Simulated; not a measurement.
# TbBi2ClO4, PBEsol: a self-consistent calculation at fixed positions

Program: an electronic-structure code (development build), plane waves with its own PAW datasets. The cell is strained, with displaced atoms. It was generated, and needn't be a real material.

## Input

Lengths are in Å, energies in eV and positions fractional. Keys for the starting density, mixing and convergence are left out.

```yaml
crystal:
  lattice:
    - [4.03543, -0.002636, 0.031998]
    - [-0.002636, 3.988992, 0.04389]
    - [0.07383, 0.10127, 9.067691]
  atoms:
    - { symbol: Tb, position: [0.009051, 0.010373, 0.997876] }
    - { symbol: Bi, position: [0.511945, 0.511697, 0.716653] }
    - { symbol: Bi, position: [0.500303, 0.508601, 0.276554] }
    - { symbol: Cl, position: [0.000453, 0.014225, 0.503667] }
    - { symbol: O, position: [0.496673, 0.987063, 0.843728] }
    - { symbol: O, position: [0.007159, 0.519103, 0.839877] }
    - { symbol: O, position: [0.515017, 0.001696, 0.153842] }
    - { symbol: O, position: [0.99344, 0.509242, 0.157428] }
kpoints:
  mp_grid: { grid: [5, 5, 2], shift: [0.0, 0.0, 0.5] }
magnetization:
  spin_polarized: false
scf:
  occupations: { method: methfessel_paxton, width: 0.0165 }
  lower_state_search: "off"
hamiltonian:
  pseudopotentials: { kind: paw }
  xc: pbesol
basis:
  ecutwfc: 420
```

## Result

- Free energy: -37624.7092 eV per cell, -4703.0886 eV per atom (its zero depends on the PAW datasets)
- Energy extrapolated to zero smearing: -37624.7090 eV per cell
- Valence electrons: 80
- k-points at the start of the run: 25
- Spin: not polarised

Electrons near each atom are the smooth valence density's integral over a sphere (radii in Å: Tb 1.40, Bi 1.40, Cl 1.28, O 0.95). The spheres may overlap, only waves up to 11 Å⁻¹ are summed, and the values aren't ionic charges.

| Atom | Electrons |
|---|---|
| Tb 1 | 16.77 |
| Bi 2 | 12.62 |
| Bi 3 | 12.64 |
| Cl 4 | 6.13 |
| O 5 | 5.59 |
| O 6 | 5.59 |
| O 7 | 5.60 |
| O 8 | 5.60 |

Long-wave Fourier components of the smooth valence density, as its integral over the cell times exp(-iG·r), in electrons:

| h k l | d, Å | Re | Im |
|---|---|---|---|
| 0 0 1 | 9.065 | 18.9 | 0.39 |
| 0 0 2 | 4.533 | -8.45 | -0.83 |
| 1 0 0 | 4.035 | -1.11 | 0.32 |
| 0 1 0 | 3.988 | -1.09 | 1.20 |
| 1 0 1 | 3.709 | 12.4 | -0.32 |
| 0 1 1 | 3.681 | 11.8 | 0.37 |
| 1 0 -1 | 3.664 | 12.0 | -1.05 |
| 0 1 -1 | 3.621 | 13.3 | -0.37 |
| 1 0 2 | 3.038 | 30.7 | -0.59 |
| 0 1 2 | 3.028 | 29.7 | -1.67 |
| 0 0 3 | 3.022 | -1.17 | 0.83 |
| 1 0 -2 | 2.990 | 28.0 | -2.03 |
| 0 1 -2 | 2.962 | 30.1 | -3.17 |
| 1 -1 0 | 2.839 | 11.8 | 0.61 |

This state isn't known to be the ground state.
